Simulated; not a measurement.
# Li2F6, r2SCAN: a self-consistent calculation at fixed positions

Program: an electronic-structure code (development build), plane waves with its own PAW datasets. The cell is a known structure type with other elements put in, at an estimated volume. It was generated, and needn't be a real material.

## Input

Lengths are in Å, energies in eV and positions fractional. Keys for the starting density, mixing and convergence are left out.

```yaml
crystal:
  lattice:
    - [0.0, -2.721335, 4.010518]
    - [2.205224, -1.594556, -4.010518]
    - [3.120744, 1.594556, 4.010518]
  atoms:
    - { symbol: Li, position: [0.0, 0.0, 0.0] }
    - { symbol: Li, position: [0.5, 0.5, 0.5] }
    - { symbol: F, position: [0.417, 0.917, 0.75] }
    - { symbol: F, position: [0.083, 0.25, 0.75] }
    - { symbol: F, position: [0.75, 0.583, 0.75] }
    - { symbol: F, position: [0.583, 0.083, 0.25] }
    - { symbol: F, position: [0.917, 0.75, 0.25] }
    - { symbol: F, position: [0.25, 0.417, 0.25] }
kpoints:
  mp_grid: { grid: [5, 5, 4], shift: [0.5, 0.5, 0.0] }
magnetization:
  spin_polarized: false
scf:
  occupations: { method: fermi_dirac }
  lower_state_search: "off"
hamiltonian:
  pseudopotentials: { kind: paw }
  xc: r2scan
basis:
  ecutwfc: 500
```

## Result

- Free energy: -5259.0748 eV per cell, -657.3844 eV per atom (its zero depends on the PAW datasets)
- Energy extrapolated to zero smearing: -5258.7562 eV per cell
- Valence electrons: 48
- k-points at the start of the run: 33
- Spin: not polarised

Electrons near each atom are the smooth valence density's integral over a sphere (radii in Å: Li 1.40, F 0.96). The spheres may overlap, only waves up to 11 Å⁻¹ are summed, and the values aren't ionic charges.

| Atom | Electrons |
|---|---|
| Li 1 | 3.70 |
| Li 2 | 3.70 |
| F 3 | 6.44 |
| F 4 | 6.44 |
| F 5 | 6.44 |
| F 6 | 6.44 |
| F 7 | 6.44 |
| F 8 | 6.44 |

Long-wave Fourier components of the smooth valence density, as its integral over the cell times exp(-iG·r), in electrons:

| h k l | d, Å | Re | Im |
|---|---|---|---|
| 0 1 -1 | 3.571 | 3.96 | 0.00 |
| 1 0 1 | 3.571 | 3.96 | 0.00 |
| 1 -1 0 | 3.571 | 3.96 | 0.00 |
| 0 1 1 | 2.641 | 3.56 | 0.00 |
| 1 -1 2 | 2.641 | 3.56 | 0.00 |
| 1 0 -1 | 2.641 | 3.56 | 0.00 |
| 1 -2 1 | 2.423 | -10.6 | 0.00 |
| 1 1 0 | 2.423 | -10.6 | 0.00 |
| 2 -1 1 | 2.423 | -10.6 | 0.00 |
| 0 0 2 | 2.266 | -23.2 | 0.00 |
| 1 -2 2 | 2.137 | 21.7 | 0.00 |
| 1 1 1 | 2.137 | 21.7 | 0.00 |
| 1 -2 0 | 2.137 | -21.7 | 0.00 |
| 2 -1 2 | 2.137 | -21.7 | 0.00 |

This state isn't known to be the ground state.
